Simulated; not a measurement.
# Lu4In4Rh4, PBE: a self-consistent calculation at fixed positions

Program: an electronic-structure code (development build), plane waves with its own PAW datasets. The cell is disordered. It was generated, and needn't be a real material.

## Input

Lengths are in Å, energies in eV and positions fractional. Keys for the starting density, mixing and convergence are left out.

```yaml
crystal:
  lattice:
    - [5.783567, -0.154973, 0.058771]
    - [0.817283, 6.929722, 1.733059]
    - [-0.180295, 0.567947, 7.039248]
  atoms:
    - { symbol: Lu, position: [0.918712, 0.704156, 0.414385] }
    - { symbol: Lu, position: [0.923739, 0.408098, 0.866129] }
    - { symbol: Lu, position: [0.940952, 0.234667, 0.497551] }
    - { symbol: Lu, position: [0.290907, 0.473902, 0.179967] }
    - { symbol: In, position: [0.923301, 0.855499, 0.975929] }
    - { symbol: In, position: [0.465249, 0.116193, 0.508009] }
    - { symbol: In, position: [0.698326, 0.108248, 0.184142] }
    - { symbol: In, position: [0.447345, 0.593785, 0.520237] }
    - { symbol: Rh, position: [0.2079, 0.828135, 0.692019] }
    - { symbol: Rh, position: [0.182089, 0.070494, 0.212896] }
    - { symbol: Rh, position: [0.477603, 0.251738, 0.821645] }
    - { symbol: Rh, position: [0.470365, 0.863086, 0.044653] }
kpoints:
  mp_grid: { grid: [3, 3, 3], shift: [0.0, 0.0, 0.5] }
magnetization:
  spin_polarized: false
scf:
  occupations: { method: fermi_dirac }
  lower_state_search: "off"
hamiltonian:
  pseudopotentials: { kind: paw }
  xc: pbe
basis:
  ecutwfc: 420
```

## Result

- Free energy: -106933.1827 eV per cell, -8911.0986 eV per atom (its zero depends on the PAW datasets)
- Energy extrapolated to zero smearing: -106933.0066 eV per cell
- Valence electrons: 220
- k-points at the start of the run: 14
- Spin: not polarised

Electrons near each atom are the smooth valence density's integral over a sphere (radii in Å: Lu 1.40, In 1.40, Rh 1.40). The spheres may overlap, only waves up to 11 Å⁻¹ are summed, and the values aren't ionic charges.

| Atom | Electrons |
|---|---|
| Lu 1 | 22.93 |
| Lu 2 | 22.81 |
| Lu 3 | 22.90 |
| Lu 4 | 22.89 |
| In 5 | 11.56 |
| In 6 | 11.72 |
| In 7 | 11.78 |
| In 8 | 11.58 |
| Rh 9 | 16.16 |
| Rh 10 | 16.17 |
| Rh 11 | 16.13 |
| Rh 12 | 16.11 |

Long-wave Fourier components of the smooth valence density, as its integral over the cell times exp(-iG·r), in electrons:

| h k l | d, Å | Re | Im |
|---|---|---|---|
| 0 1 0 | 6.789 | 0.29 | -13.1 |
| 0 0 1 | 6.697 | -4.75 | -13.3 |
| 0 1 1 | 5.772 | 8.76 | -8.33 |
| 1 0 0 | 5.755 | 19.6 | -15.7 |
| 1 1 0 | 4.627 | -2.94 | 5.02 |
| 1 0 -1 | 4.474 | -7.08 | -6.57 |
| 1 0 1 | 4.264 | -27.0 | -5.35 |
| 1 -1 0 | 4.187 | -19.8 | -1.47 |
| 1 1 1 | 4.168 | 7.41 | 14.9 |
| 0 1 -1 | 4.154 | -4.23 | 5.89 |
| 1 -1 -1 | 3.989 | -30.1 | 37.4 |
| 1 1 -1 | 3.525 | -29.6 | -2.62 |
| 0 2 1 | 3.511 | 0.17 | 25.7 |
| 0 1 2 | 3.473 | 11.8 | -7.16 |

This state isn't known to be the ground state.
